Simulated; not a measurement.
# BiMgCu, r2SCAN: a self-consistent calculation at fixed positions

Program: an electronic-structure code (development build), plane waves with its own PAW datasets. The cell is a known structure type with other elements put in, at an estimated volume. It was generated, and needn't be a real material.

## Input

Lengths are in Å, energies in eV and positions fractional. Keys for the starting density, mixing and convergence are left out.

```yaml
crystal:
  lattice:
    - [0.0, 3.156142, 3.156142]
    - [3.156142, 0.0, 3.156142]
    - [3.156142, 3.156142, 0.0]
  atoms:
    - { symbol: Bi, position: [0.0, 0.0, 0.0] }
    - { symbol: Mg, position: [0.5, 0.5, 0.5] }
    - { symbol: Cu, position: [0.25, 0.25, 0.25] }
kpoints:
  mp_grid: { grid: [5, 5, 5], shift: [0.0, 0.0, 0.0] }
magnetization:
  spin_polarized: false
scf:
  occupations: { method: gaussian, width: 0.2361 }
  lower_state_search: "off"
hamiltonian:
  pseudopotentials: { kind: paw }
  xc: r2scan
basis:
  ecutwfc: 500
```

## Result

- Free energy: -20969.0708 eV per cell, -6989.6903 eV per atom (its zero depends on the PAW datasets)
- Energy extrapolated to zero smearing: -20969.0624 eV per cell
- Valence electrons: 44
- k-points at the start of the run: 10
- Spin: not polarised

Electrons near each atom are the smooth valence density's integral over a sphere (radii in Å: Bi 1.40, Mg 1.40, Cu 1.40). The spheres may overlap, only waves up to 11 Å⁻¹ are summed, and the values aren't ionic charges.

| Atom | Electrons |
|---|---|
| Bi 1 | 13.05 |
| Mg 2 | 8.89 |
| Cu 3 | 18.66 |

Long-wave Fourier components of the smooth valence density, as its integral over the cell times exp(-iG·r), in electrons:

| h k l | d, Å | Re | Im |
|---|---|---|---|
| 0 0 1 | 3.644 | 1.90 | -15.8 |
| 0 1 0 | 3.644 | 1.90 | -15.8 |
| 1 0 0 | 3.644 | 1.90 | -15.8 |
| 1 1 1 | 3.644 | 1.90 | 15.8 |
| 0 1 1 | 3.156 | 0.64 | 0.00 |
| 1 0 1 | 3.156 | 0.64 | 0.00 |
| 1 1 0 | 3.156 | 0.64 | 0.00 |
| 0 1 -1 | 2.232 | 23.7 | 0.00 |
| 1 0 -1 | 2.232 | 23.7 | 0.00 |
| 1 1 2 | 2.232 | 23.7 | 0.00 |
| 1 2 1 | 2.232 | 23.7 | 0.00 |
| 1 -1 0 | 2.232 | 23.7 | 0.00 |
| 2 1 1 | 2.232 | 23.7 | 0.00 |
| 0 1 2 | 1.903 | -1.66 | 10.9 |

This state isn't known to be the ground state.
